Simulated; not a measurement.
# H2Y2C, r2SCAN: a self-consistent calculation at fixed positions

Program: an electronic-structure code (development build), plane waves with its own PAW datasets. The cell matches entry 1531885 of the Crystallography Open Database, at 1.005 times its volume per atom.

## Input

Lengths are in Å, energies in eV and positions fractional. Keys for the starting density, mixing and convergence are left out.

```yaml
crystal:
  lattice:
    - [1.830716, 3.170891, 0.0]
    - [-1.830716, 3.170891, 0.0]
    - [0.0, 0.0, 6.006868]
  atoms:
    - { symbol: H, position: [0.3333, 0.3334, 0.607] }
    - { symbol: H, position: [0.6667, 0.6666, 0.393] }
    - { symbol: "Y", position: [0.3333, 0.3334, 0.2265] }
    - { symbol: "Y", position: [0.6667, 0.6666, 0.7735] }
    - { symbol: C, position: [0.0, 0.0, 0.0] }
kpoints:
  mp_grid: { grid: [6, 6, 3], shift: [0.0, 0.0, 0.0] }
magnetization:
  spin_polarized: false
scf:
  occupations: { method: fermi_dirac, width: 0.0128 }
  lower_state_search: "off"
hamiltonian:
  pseudopotentials: { kind: paw }
  xc: r2scan
basis:
  ecutwfc: 500
```

## Result

- Free energy: -8006.4417 eV per cell, -1601.2883 eV per atom (its zero depends on the PAW datasets)
- Energy extrapolated to zero smearing: -8006.4415 eV per cell
- Valence electrons: 28
- k-points at the start of the run: 34
- Spin: not polarised

Electrons near each atom are the smooth valence density's integral over a sphere (radii in Å: H 0.66, Y 1.40, C 1.06). The spheres may overlap, only waves up to 11 Å⁻¹ are summed, and the values aren't ionic charges.

| Atom | Electrons |
|---|---|
| H 1 | 0.69 |
| H 2 | 0.69 |
| Y 3 | 8.92 |
| Y 4 | 8.92 |
| C 5 | 3.70 |

Long-wave Fourier components of the smooth valence density, as its integral over the cell times exp(-iG·r), in electrons:

| h k l | d, Å | Re | Im |
|---|---|---|---|
| 0 0 1 | 6.007 | 4.91 | 0.00 |
| 0 1 0 | 3.171 | -3.77 | 0.00 |
| 1 0 0 | 3.171 | -3.77 | 0.00 |
| 1 1 0 | 3.171 | -3.77 | 0.00 |
| 0 0 2 | 3.003 | -7.22 | 0.00 |
| 0 1 1 | 2.804 | -5.30 | 0.00 |
| 0 1 -1 | 2.804 | 9.76 | 0.00 |
| 1 0 1 | 2.804 | -5.30 | 0.00 |
| 1 0 -1 | 2.804 | 9.76 | 0.00 |
| 1 1 1 | 2.804 | 9.76 | 0.00 |
| 1 1 -1 | 2.804 | -5.30 | 0.00 |
| 0 1 2 | 2.180 | 1.86 | 0.00 |
| 0 1 -2 | 2.180 | 7.13 | 0.00 |
| 1 0 2 | 2.180 | 1.86 | 0.00 |

This state isn't known to be the ground state.
